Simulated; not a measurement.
# O4Sc2Ag2, PBE: a self-consistent calculation at fixed positions

Program: an electronic-structure code (development build), plane waves with its own PAW datasets. The cell is a known structure type with other elements put in, at an estimated volume. It was generated, and needn't be a real material. It carries a charge of -2 e.

## Input

Lengths are in Å, energies in eV and positions fractional. Keys for the starting density, mixing and convergence are left out.

```yaml
crystal:
  lattice:
    - [6.135432, 0.0, 0.0]
    - [0.0, 2.935242, 0.0]
    - [-1.975436, 0.0, 6.041701]
  atoms:
    - { symbol: O, position: [0.2969, 0.504, 0.3561] }
    - { symbol: O, position: [0.7031, 0.004, 0.1439] }
    - { symbol: O, position: [0.7031, 0.496, 0.6439] }
    - { symbol: O, position: [0.2969, 0.996, 0.8561] }
    - { symbol: Sc, position: [0.5, 0.0, 0.5] }
    - { symbol: Sc, position: [0.5, 0.5, 0.0] }
    - { symbol: Ag, position: [0.0, 0.0, 0.0] }
    - { symbol: Ag, position: [0.0, 0.5, 0.5] }
kpoints:
  mp_grid: { grid: [3, 6, 3], shift: [0.5, 0.5, 0.0] }
magnetization:
  spin_polarized: false
scf:
  occupations: { method: methfessel_paxton, width: 0.1774 }
  lower_state_search: "off"
hamiltonian:
  pseudopotentials: { kind: paw }
  xc: pbe
total_charge: -2
basis:
  ecutwfc: 420
```

## Result

- Free energy: -21701.9410 eV per cell, -2712.7426 eV per atom (its zero depends on the PAW datasets)
- Energy extrapolated to zero smearing: -21701.9406 eV per cell
- Valence electrons: 86
- k-points at the start of the run: 15
- Spin: not polarised

Electrons near each atom are the smooth valence density's integral over a sphere (radii in Å: O 0.95, Sc 1.40, Ag 1.40). The spheres may overlap, only waves up to 11 Å⁻¹ are summed, and the values aren't ionic charges.

| Atom | Electrons |
|---|---|
| O 1 | 5.78 |
| O 2 | 5.78 |
| O 3 | 5.78 |
| O 4 | 5.78 |
| Sc 5 | 10.73 |
| Sc 6 | 10.73 |
| Ag 7 | 18.15 |
| Ag 8 | 18.15 |

Long-wave Fourier components of the smooth valence density, as the integral over the cell of the density times exp(-iG·r), in electrons:

| h k l | d, Å | Re | Im |
|---|---|---|---|
| 1 0 0 | 5.832 | 8.88 | 0.00 |
| 1 0 -2 | 3.105 | -3.21 | 0.00 |
| 0 0 2 | 3.021 | 34.1 | 0.00 |
| 2 0 0 | 2.916 | 22.6 | 0.00 |
| 0 1 1 | 2.640 | 21.7 | 0.00 |
| 0 1 -1 | 2.640 | 21.7 | 0.00 |
| 1 1 0 | 2.622 | 0.40 | 0.00 |
| 1 -1 0 | 2.622 | -0.40 | 0.00 |
| 1 1 -1 | 2.538 | 18.1 | 0.00 |
| 1 -1 -1 | 2.538 | 18.1 | 0.00 |
| 2 0 -2 | 2.527 | 45.1 | 0.00 |
| 1 0 2 | 2.396 | 25.6 | 0.00 |
| 1 1 1 | 2.291 | 37.8 | 0.00 |
| 1 -1 1 | 2.291 | 37.8 | 0.00 |

This state isn't known to be the ground state.
